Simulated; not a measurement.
# Er4P8Cu4, PBE: a self-consistent calculation at fixed positions

Program: an electronic-structure code (development build), plane waves with its own PAW datasets. The cell matches entry 1531905 of the Crystallography Open Database, at 1.030 times its volume per atom.

## Input

Lengths are in Å, energies in eV and positions fractional. Keys for the starting density, mixing and convergence are left out.

```yaml
crystal:
  lattice:
    - [3.773578, 0.0, 0.0]
    - [0.0, 19.42731, 0.0]
    - [-0.005917, 0.0, 3.764489]
  atoms:
    - { symbol: Er, position: [0.2305, 0.11717, 0.7509] }
    - { symbol: Er, position: [0.2695, 0.61717, 0.7491] }
    - { symbol: Er, position: [0.7695, 0.88283, 0.2491] }
    - { symbol: Er, position: [0.7305, 0.38283, 0.2509] }
    - { symbol: P, position: [0.289, 0.9989, 0.245] }
    - { symbol: P, position: [0.211, 0.4989, 0.255] }
    - { symbol: P, position: [0.711, 0.0011, 0.755] }
    - { symbol: P, position: [0.789, 0.5011, 0.745] }
    - { symbol: Cu, position: [0.2301, 0.2514, 0.2512] }
    - { symbol: Cu, position: [0.2699, 0.7514, 0.2488] }
    - { symbol: Cu, position: [0.7699, 0.7486, 0.7488] }
    - { symbol: Cu, position: [0.7301, 0.2486, 0.7512] }
    - { symbol: P, position: [0.2309, 0.3302, 0.7522] }
    - { symbol: P, position: [0.2691, 0.8302, 0.7478] }
    - { symbol: P, position: [0.7691, 0.6698, 0.2478] }
    - { symbol: P, position: [0.7309, 0.1698, 0.2522] }
kpoints:
  mp_grid: { grid: [5, 1, 5], shift: [0.0, 0.0, 0.0] }
magnetization:
  spin_polarized: false
scf:
  occupations: { method: fermi_dirac }
  lower_state_search: "off"
hamiltonian:
  pseudopotentials: { kind: paw }
  xc: pbe
basis:
  ecutwfc: 420
```

## Result

- Free energy: -80903.2093 eV per cell, -5056.4506 eV per atom (its zero depends on the PAW datasets)
- Energy extrapolated to zero smearing: -80902.1455 eV per cell
- Valence electrons: 204
- k-points at the start of the run: 13
- Spin: not polarised

Electrons near each atom are the smooth valence density's integral over a sphere (radii in Å: Er 1.40, P 1.39, Cu 1.40). The spheres may overlap, only waves up to 11 Å⁻¹ are summed, and the values aren't ionic charges.

| Atom | Electrons |
|---|---|
| Er 1 | 20.12 |
| Er 2 | 20.12 |
| Er 3 | 20.12 |
| Er 4 | 20.12 |
| P 5 | 4.46 |
| P 6 | 4.46 |
| P 7 | 4.46 |
| P 8 | 4.46 |
| Cu 9 | 18.81 |
| Cu 10 | 18.81 |
| Cu 11 | 18.81 |
| Cu 12 | 18.81 |
| P 13 | 4.66 |
| P 14 | 4.66 |
| P 15 | 4.66 |
| P 16 | 4.66 |

Long-wave Fourier components of the smooth valence density, as its integral over the cell times exp(-iG·r), in electrons:

| h k l | d, Å | Re | Im |
|---|---|---|---|
| 0 2 0 | 9.714 | -57.1 | 0.00 |
| 0 4 0 | 4.857 | 3.56 | 0.00 |
| 1 1 0 | 3.704 | 2.78 | 0.00 |
| 1 -1 0 | 3.704 | 2.78 | 0.00 |
| 0 1 1 | 3.696 | 0.53 | 0.00 |
| 0 1 -1 | 3.696 | 0.53 | 0.00 |
| 1 2 0 | 3.518 | -53.6 | 0.00 |
| 1 -2 0 | 3.518 | 53.6 | 0.00 |
| 0 2 1 | 3.510 | 56.5 | 0.00 |
| 0 2 -1 | 3.510 | -56.5 | 0.00 |
| 1 3 0 | 3.260 | -5.24 | 0.00 |
| 1 -3 0 | 3.260 | -5.24 | 0.00 |
| 0 3 1 | 3.255 | 0.17 | 0.00 |
| 0 3 -1 | 3.255 | 0.17 | 0.00 |

This state isn't known to be the ground state.
